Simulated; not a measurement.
# GdBi2O4Cd, a composed functional: a self-consistent calculation at fixed positions

Program: an electronic-structure code (development build), plane waves with its own PAW datasets. The cell is a known structure type with other elements put in, at an estimated volume. It was generated, and needn't be a real material.

## Input

Lengths are in Å, energies in eV and positions fractional. Keys for the starting density, mixing and convergence are left out.

```yaml
crystal:
  lattice:
    - [3.769234, 0.0, 0.0]
    - [0.0, 3.769234, 0.0]
    - [0.0, 0.0, 9.196251]
  atoms:
    - { symbol: Gd, position: [0.0, 0.0, 0.0] }
    - { symbol: Bi, position: [0.5, 0.5, 0.7396] }
    - { symbol: Bi, position: [0.5, 0.5, 0.2604] }
    - { symbol: O, position: [0.5, 0.0, 0.856] }
    - { symbol: O, position: [0.0, 0.5, 0.856] }
    - { symbol: O, position: [0.5, 0.0, 0.144] }
    - { symbol: O, position: [0.0, 0.5, 0.144] }
    - { symbol: Cd, position: [0.0, 0.0, 0.5] }
kpoints:
  mp_grid: { grid: [5, 5, 2], shift: [0.0, 0.0, 0.0] }
magnetization:
  spin_polarized: false
scf:
  occupations: { method: fermi_dirac, width: 0.1353 }
  lower_state_search: standard
hamiltonian:
  pseudopotentials: { kind: paw }
  xc: { exchange: r2scan, correlation: pbe }
basis:
  ecutwfc: 500
```

## Result

- Free energy: -44700.4666 eV per cell, -5587.5583 eV per atom (its zero depends on the PAW datasets)
- Energy extrapolated to zero smearing: -44700.3133 eV per cell
- Valence electrons: 92
- k-points at the start of the run: 26 (the crystal's symmetry wasn't imposed)
- Spin: not polarised

Electrons near each atom are the smooth valence density's integral over a sphere (radii in Å: Gd 1.40, Bi 1.40, O 0.95, Cd 1.40). The spheres may overlap, only waves up to 11 Å⁻¹ are summed, and the values aren't ionic charges.

| Atom | Electrons |
|---|---|
| Gd 1 | 16.08 |
| Bi 2 | 12.87 |
| Bi 3 | 12.87 |
| O 4 | 5.82 |
| O 5 | 5.82 |
| O 6 | 5.82 |
| O 7 | 5.82 |
| Cd 8 | 18.67 |

Long-wave Fourier components of the smooth valence density, as its integral over the cell times exp(-iG·r), in electrons:

| h k l | d, Å | Re | Im |
|---|---|---|---|
| 0 0 1 | 9.196 | 10.4 | 0.00 |
| 0 0 2 | 4.598 | 3.73 | 0.00 |
| 0 1 0 | 3.769 | 8.63 | 0.00 |
| 1 0 0 | 3.769 | 8.64 | 0.00 |
| 0 1 1 | 3.488 | -1.52 | 0.00 |
| 0 1 -1 | 3.488 | -1.52 | 0.00 |
| 1 0 1 | 3.488 | -1.51 | 0.00 |
| 1 0 -1 | 3.488 | -1.51 | 0.00 |
| 0 0 3 | 3.065 | -16.5 | 0.00 |
| 0 1 2 | 2.915 | 38.6 | 0.00 |
| 0 1 -2 | 2.915 | 38.6 | 0.00 |
| 1 0 2 | 2.915 | 38.6 | 0.00 |
| 1 0 -2 | 2.915 | 38.6 | 0.00 |
| 1 1 0 | 2.665 | 18.7 | 0.00 |

This state isn't known to be the ground state.
